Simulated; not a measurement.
# Cu2C4Rb2, BLYP: a self-consistent calculation at fixed positions

Program: an electronic-structure code (development build), plane waves with its own PAW datasets. The cell is strained, with displaced atoms. It was generated, and needn't be a real material.

## Input

Lengths are in Å, energies in eV and positions fractional. Keys for the starting density, mixing and convergence are left out.

```yaml
crystal:
  lattice:
    - [4.961752, -0.016639, -0.039164]
    - [-0.016639, 5.065591, -0.034937]
    - [-0.065866, -0.058757, 8.378924]
  atoms:
    - { symbol: Cu, position: [0.501257, 0.519155, 0.996459] }
    - { symbol: Cu, position: [0.498305, 0.483509, 0.495315] }
    - { symbol: C, position: [0.097565, 0.502748, 0.500196] }
    - { symbol: C, position: [0.500793, 0.124013, 0.993236] }
    - { symbol: C, position: [0.860408, 0.481126, 0.489402] }
    - { symbol: C, position: [0.496206, 0.868455, 0.995013] }
    - { symbol: Rb, position: [0.987585, 0.994503, 0.242859] }
    - { symbol: Rb, position: [0.014125, 0.004573, 0.746262] }
kpoints:
  mp_grid: { grid: [4, 4, 2], shift: [0.0, 0.0, 0.5] }
magnetization:
  spin_polarized: false
scf:
  occupations: { method: methfessel_paxton, width: 0.1421 }
  lower_state_search: "off"
hamiltonian:
  pseudopotentials: { kind: paw }
  xc: blyp
basis:
  ecutwfc: 420
```

## Result

- Free energy: -20833.8048 eV per cell, -2604.2256 eV per atom (its zero depends on the PAW datasets)
- Energy extrapolated to zero smearing: -20833.8048 eV per cell
- Valence electrons: 72
- k-points at the start of the run: 16
- Spin: not polarised

Electrons near each atom are the smooth valence density's integral over a sphere (radii in Å: Cu 1.40, C 1.06, Rb 1.40). The spheres may overlap, only waves up to 11 Å⁻¹ are summed, and the values aren't ionic charges.

| Atom | Electrons |
|---|---|
| Cu 1 | 18.88 |
| Cu 2 | 18.85 |
| C 3 | 4.42 |
| C 4 | 4.11 |
| C 5 | 4.55 |
| C 6 | 4.29 |
| Rb 7 | 7.44 |
| Rb 8 | 7.43 |

Long-wave Fourier components of the smooth valence density, as its integral over the cell times exp(-iG·r), in electrons:

| h k l | d, Å | Re | Im |
|---|---|---|---|
| 0 0 1 | 8.377 | 0.15 | -0.09 |
| 0 1 0 | 5.065 | -23.1 | 0.09 |
| 1 0 0 | 4.961 | -23.1 | 0.48 |
| 0 1 -1 | 4.362 | 10.7 | 3.65 |
| 0 1 1 | 4.308 | 11.2 | 4.63 |
| 1 0 -1 | 4.299 | -12.0 | -0.09 |
| 1 0 1 | 4.239 | -9.63 | -0.58 |
| 0 0 2 | 4.189 | 33.6 | 1.77 |
| 1 -1 0 | 3.556 | 32.8 | -0.07 |
| 1 1 0 | 3.532 | 33.3 | -1.07 |
| 1 1 -1 | 3.280 | -0.94 | -2.95 |
| 1 -1 -1 | 3.275 | 0.20 | 3.63 |
| 1 -1 1 | 3.272 | 0.78 | 3.39 |
| 0 1 -2 | 3.250 | -40.7 | 2.32 |

This state isn't known to be the ground state.
